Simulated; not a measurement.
# YbMn2Bi2, PBE: a self-consistent calculation at fixed positions

Program: an electronic-structure code (development build), plane waves with its own PAW datasets. The cell is a known structure type with other elements put in, then strained and with its atoms displaced. It was generated, and needn't be a real material.

## Input

Lengths are in Å, energies in eV and positions fractional. Keys for the starting density, mixing and convergence are left out.

```yaml
crystal:
  lattice:
    - [4.630696, 0.026467, -0.005357]
    - [-2.292427, 3.886325, 0.144804]
    - [-0.008813, 0.269976, 7.416957]
  atoms:
    - { symbol: Yb, position: [0.002862, 0.965777, 0.996943] }
    - { symbol: Mn, position: [0.328853, 0.650983, 0.622984] }
    - { symbol: Mn, position: [0.652707, 0.335238, 0.365893] }
    - { symbol: Bi, position: [0.327914, 0.648077, 0.260607] }
    - { symbol: Bi, position: [0.631928, 0.293184, 0.739583] }
kpoints:
  mp_grid: { grid: [5, 5, 3], shift: [0.0, 0.5, 0.0] }
magnetization:
  spin_polarized: true
scf:
  occupations: { method: fermi_dirac }
hamiltonian:
  pseudopotentials: { kind: paw }
  xc: pbe
basis:
  ecutwfc: 420
```

## Result

- Free energy: -46385.7441 eV per cell, -9277.1488 eV per atom (its zero depends on the PAW datasets)
- Energy extrapolated to zero smearing: -46385.6841 eV per cell
- Valence electrons: 84
- k-points at the start of the run: 38
- Spin: collinear
- Total spin moment of the cell: about 0.0 μB

Electrons near each atom are the smooth valence density's integral over a sphere (radii in Å: Yb 1.40, Mn 1.40, Bi 1.40). The spheres may overlap, only waves up to 11 Å⁻¹ are summed, and the values aren't ionic charges. The spin moments are the program's own, from other spheres that don't overlap.

| Atom | Electrons | Spin moment, μB |
|---|---|---|
| Yb 1 | 21.98 | 0.01 |
| Mn 2 | 14.10 | -3.83 |
| Mn 3 | 14.10 | 3.79 |
| Bi 4 | 13.11 | 0.00 |
| Bi 5 | 13.09 | 0.00 |

Long-wave Fourier components of the smooth valence density, as its integral over the cell times exp(-iG·r), in electrons:

| h k l | d, Å | Re | Im |
|---|---|---|---|
| 0 0 1 | 7.402 | 1.10 | -0.25 |
| 1 0 0 | 4.000 | -5.41 | -2.57 |
| 1 -1 0 | 3.959 | -1.52 | -3.94 |
| 0 1 0 | 3.892 | -3.34 | 1.81 |
| 0 0 2 | 3.701 | -1.87 | 0.65 |
| 1 0 1 | 3.571 | 25.6 | 0.25 |
| 0 1 1 | 3.553 | 29.3 | 6.94 |
| 1 -1 -1 | 3.550 | 23.1 | -4.02 |
| 1 0 -1 | 3.469 | 27.5 | 1.17 |
| 1 -1 1 | 3.435 | 25.6 | -5.13 |
| 0 1 -1 | 3.346 | 23.6 | 0.74 |
| 0 1 2 | 2.785 | 36.7 | 6.69 |
| 1 0 2 | 2.765 | 9.30 | -0.53 |
| 1 -1 -2 | 2.759 | 6.19 | -3.73 |

This state isn't known to be the ground state.
